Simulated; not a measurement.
# Si4Ga12, a composed functional: a self-consistent calculation at fixed positions

Program: an electronic-structure code (development build), plane waves with its own PAW datasets. The cell is a known structure type with other elements put in, at an estimated volume, with no exact symmetry. It was generated, and needn't be a real material.

## Input

Lengths are in Å, energies in eV and positions fractional. Keys for the starting density, mixing and convergence are left out.

```yaml
crystal:
  lattice:
    - [3.12858687, 5.06928454, 0.08320551]
    - [-2.88917502, 4.93105976, 0.19764431]
    - [-3.14205831, 1.84284425, 9.08162116]
  atoms:
    - { symbol: Si, position: [0.096177, 0.765447, 0.383926] }
    - { symbol: Si, position: [0.863088, 0.258909, 0.587129] }
    - { symbol: Si, position: [0.239615, 0.423366, 0.848657] }
    - { symbol: Si, position: [0.737203, 0.57284, 0.132823] }
    - { symbol: Ga, position: [0.607586, 0.782574, 0.402302] }
    - { symbol: Ga, position: [0.605993, 0.255129, 0.384067] }
    - { symbol: Ga, position: [0.161412, 0.259657, 0.331365] }
    - { symbol: Ga, position: [0.4728, 0.183393, 0.632268] }
    - { symbol: Ga, position: [0.833359, 0.801875, 0.63932] }
    - { symbol: Ga, position: [0.403305, 0.763149, 0.642765] }
    - { symbol: Ga, position: [0.828047, 0.385013, 0.861409] }
    - { symbol: Ga, position: [0.785868, 0.932126, 0.89821] }
    - { symbol: Ga, position: [0.320118, 0.885981, 0.883811] }
    - { symbol: Ga, position: [0.183173, 0.616005, 0.13297] }
    - { symbol: Ga, position: [0.716351, 0.04394, 0.133988] }
    - { symbol: Ga, position: [0.18566, 0.112448, 0.091995] }
kpoints:
  mp_grid: { grid: [4, 4, 2], shift: [0.5, 0.5, 0.5] }
magnetization:
  spin_polarized: false
scf:
  occupations: { method: fermi_dirac }
  lower_state_search: "off"
hamiltonian:
  pseudopotentials: { kind: paw }
  xc: { exchange: slater, correlation: lyp }
basis:
  ecutwfc: 420
```

## Result

- Free energy: -46448.1049 eV per cell, -2903.0066 eV per atom (its zero depends on the PAW datasets)
- Energy extrapolated to zero smearing: -46447.9974 eV per cell
- Valence electrons: 172
- k-points at the start of the run: 16
- Spin: not polarised

Electrons near each atom are the smooth valence density's integral over a sphere (radii in Å: Si 1.40, Ga 1.40). The spheres may overlap, only waves up to 11 Å⁻¹ are summed, and the values aren't ionic charges.

| Atom | Electrons |
|---|---|
| Si 1 | 2.97 |
| Si 2 | 3.24 |
| Si 3 | 3.18 |
| Si 4 | 3.14 |
| Ga 5 | 12.14 |
| Ga 6 | 12.22 |
| Ga 7 | 12.21 |
| Ga 8 | 12.36 |
| Ga 9 | 12.44 |
| Ga 10 | 12.12 |
| Ga 11 | 12.18 |
| Ga 12 | 12.17 |
| Ga 13 | 12.00 |
| Ga 14 | 12.20 |
| Ga 15 | 12.04 |
| Ga 16 | 12.12 |

Long-wave Fourier components of the smooth valence density, as its integral over the cell times exp(-iG·r), in electrons:

| h k l | d, Å | Re | Im |
|---|---|---|---|
| 0 0 1 | 8.962 | 3.42 | 1.84 |
| 1 0 0 | 5.159 | -13.0 | 7.39 |
| 0 1 1 | 5.012 | -10.4 | 4.42 |
| 1 0 -1 | 4.909 | 35.3 | -0.89 |
| 1 1 0 | 4.857 | -13.8 | 4.53 |
| 1 1 1 | 4.767 | 19.0 | -0.59 |
| 0 1 0 | 4.626 | 26.6 | 1.71 |
| 0 0 2 | 4.481 | -1.24 | -1.33 |
| 0 1 2 | 4.159 | 20.3 | -3.10 |
| 1 0 1 | 4.133 | 12.7 | -14.4 |
| 1 1 -1 | 3.902 | 1.13 | -7.60 |
| 1 0 -2 | 3.771 | 12.0 | 4.59 |
| 1 1 2 | 3.766 | 27.2 | -1.57 |
| 0 1 -1 | 3.568 | 24.8 | -4.71 |

This state isn't known to be the ground state.
